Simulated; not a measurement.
# Ba2Zn2N8, RPBE: a self-consistent calculation at fixed positions

Program: an electronic-structure code (development build), plane waves with its own PAW datasets. The cell is a known structure type with other elements put in, at an estimated volume. It was generated, and needn't be a real material.

## Input

Lengths are in Å, energies in eV and positions fractional. Keys for the starting density, mixing and convergence are left out.

```yaml
crystal:
  lattice:
    - [4.085426, 0.0, 0.0]
    - [2.042713, -7.082201, 0.0]
    - [0.0, 0.0, -5.687311]
  atoms:
    - { symbol: Ba, position: [0.85248, 0.29504, 0.54] }
    - { symbol: Ba, position: [0.14752, 0.70496, 0.04] }
    - { symbol: Zn, position: [0.41302, 0.17396, 0.0] }
    - { symbol: Zn, position: [0.58698, 0.82604, 0.5] }
    - { symbol: "N", position: [0.3024, 0.3952, 0.806] }
    - { symbol: "N", position: [0.6976, 0.6048, 0.306] }
    - { symbol: "N", position: [0.3318, 0.3364, 0.276] }
    - { symbol: "N", position: [0.6682, 0.6636, 0.776] }
    - { symbol: "N", position: [0.4708, 0.0584, 0.684] }
    - { symbol: "N", position: [0.5292, 0.9416, 0.184] }
    - { symbol: "N", position: [0.9224, 0.1552, 0.997] }
    - { symbol: "N", position: [0.0776, 0.8448, 0.497] }
kpoints:
  mp_grid: { grid: [5, 3, 3], shift: [0.0, 0.5, 0.0] }
magnetization:
  spin_polarized: false
scf:
  occupations: { method: fermi_dirac }
  lower_state_search: "off"
hamiltonian:
  pseudopotentials: { kind: paw }
  xc: rpbe
basis:
  ecutwfc: 420
```

## Result

- Free energy: -21629.0459 eV per cell, -1802.4205 eV per atom (its zero depends on the PAW datasets)
- Energy extrapolated to zero smearing: -21628.8459 eV per cell
- Valence electrons: 84
- k-points at the start of the run: 16
- Spin: not polarised

Electrons near each atom are the smooth valence density's integral over a sphere (radii in Å: Ba 1.40, Zn 1.40, N 1.02). The spheres may overlap, only waves up to 11 Å⁻¹ are summed, and the values aren't ionic charges.

| Atom | Electrons |
|---|---|
| Ba 1 | 7.51 |
| Ba 2 | 7.51 |
| Zn 3 | 12.45 |
| Zn 4 | 12.45 |
| N 5 | 4.49 |
| N 6 | 4.49 |
| N 7 | 4.45 |
| N 8 | 4.45 |
| N 9 | 4.51 |
| N 10 | 4.51 |
| N 11 | 4.42 |
| N 12 | 4.42 |

Long-wave Fourier components of the smooth valence density, as its integral over the cell times exp(-iG·r), in electrons:

| h k l | d, Å | Re | Im |
|---|---|---|---|
| 0 1 0 | 7.082 | 7.36 | 0.00 |
| 0 1 1 | 4.434 | 3.45 | -12.8 |
| 0 1 -1 | 4.434 | -3.45 | -12.8 |
| 1 0 0 | 3.925 | -17.1 | 0.00 |
| 1 1 0 | 3.925 | -17.1 | 0.00 |
| 0 2 0 | 3.541 | -16.9 | 0.00 |
| 1 0 1 | 3.231 | -0.26 | -12.5 |
| 1 0 -1 | 3.231 | 0.26 | -12.5 |
| 1 1 1 | 3.231 | 0.26 | 12.5 |
| 1 1 -1 | 3.231 | -0.26 | 12.5 |
| 1 2 0 | 3.089 | 1.74 | 0.00 |
| 1 -1 0 | 3.089 | 1.74 | 0.00 |
| 0 2 1 | 3.006 | 3.04 | -20.2 |
| 0 2 -1 | 3.006 | -3.04 | -20.2 |

This state isn't known to be the ground state.
